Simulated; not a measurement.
# Ni2Ti2, a composed functional: a self-consistent calculation at fixed positions

Program: an electronic-structure code (development build), plane waves with its own PAW datasets. The cell matches entry 2107170 of the Crystallography Open Database, at 0.991 times its volume per atom.

## Input

Lengths are in Å, energies in eV and positions fractional. Keys for the starting density, mixing and convergence are left out.

```yaml
crystal:
  lattice:
    - [2.87619998, 0.0, 0.0]
    - [-0.54559071, 4.57549082, 0.0]
    - [0.0, 0.0, 4.1074329]
  atoms:
    - { symbol: Ni, position: [0.9475, 0.807, 0.25] }
    - { symbol: Ni, position: [0.0525, 0.193, 0.75] }
    - { symbol: Ti, position: [0.5274, 0.279, 0.25] }
    - { symbol: Ti, position: [0.4726, 0.721, 0.75] }
kpoints:
  mp_grid: { grid: [6, 4, 5], shift: [0.0, 0.0, 0.0] }
magnetization:
  spin_polarized: false
scf:
  occupations: { method: fermi_dirac }
  lower_state_search: "off"
hamiltonian:
  pseudopotentials: { kind: paw }
  xc: { exchange: b88, correlation: pbe }
basis:
  ecutwfc: 420
```

## Result

- Free energy: -16707.7708 eV per cell, -4176.9427 eV per atom (its zero depends on the PAW datasets)
- Energy extrapolated to zero smearing: -16707.7113 eV per cell
- Valence electrons: 60
- k-points at the start of the run: 42
- Spin: not polarised

Electrons near each atom are the smooth valence density's integral over a sphere (radii in Å: Ni 1.38, Ti 1.40). The spheres may overlap, only waves up to 11 Å⁻¹ are summed, and the values aren't ionic charges.

| Atom | Electrons |
|---|---|
| Ni 1 | 17.89 |
| Ni 2 | 17.89 |
| Ti 3 | 11.13 |
| Ti 4 | 11.13 |

Long-wave Fourier components of the smooth valence density, as its integral over the cell times exp(-iG·r), in electrons:

| h k l | d, Å | Re | Im |
|---|---|---|---|
| 0 1 0 | 4.575 | 7.68 | 0.00 |
| 0 1 1 | 3.057 | 11.2 | 0.00 |
| 0 1 -1 | 3.057 | -11.2 | 0.00 |
| 1 0 0 | 2.856 | 11.4 | 0.00 |
| 1 -1 0 | 2.563 | 16.0 | 0.00 |
| 1 0 1 | 2.345 | 9.65 | 0.00 |
| 1 0 -1 | 2.345 | -9.65 | 0.00 |
| 1 1 0 | 2.303 | 4.51 | 0.00 |
| 0 2 0 | 2.288 | -28.0 | 0.00 |
| 1 -1 1 | 2.174 | -27.8 | 0.00 |
| 1 -1 -1 | 2.174 | 27.8 | 0.00 |
| 0 0 2 | 2.054 | -31.2 | 0.00 |
| 1 1 1 | 2.009 | 29.9 | 0.00 |
| 1 1 -1 | 2.009 | -29.9 | 0.00 |

This state isn't known to be the ground state.
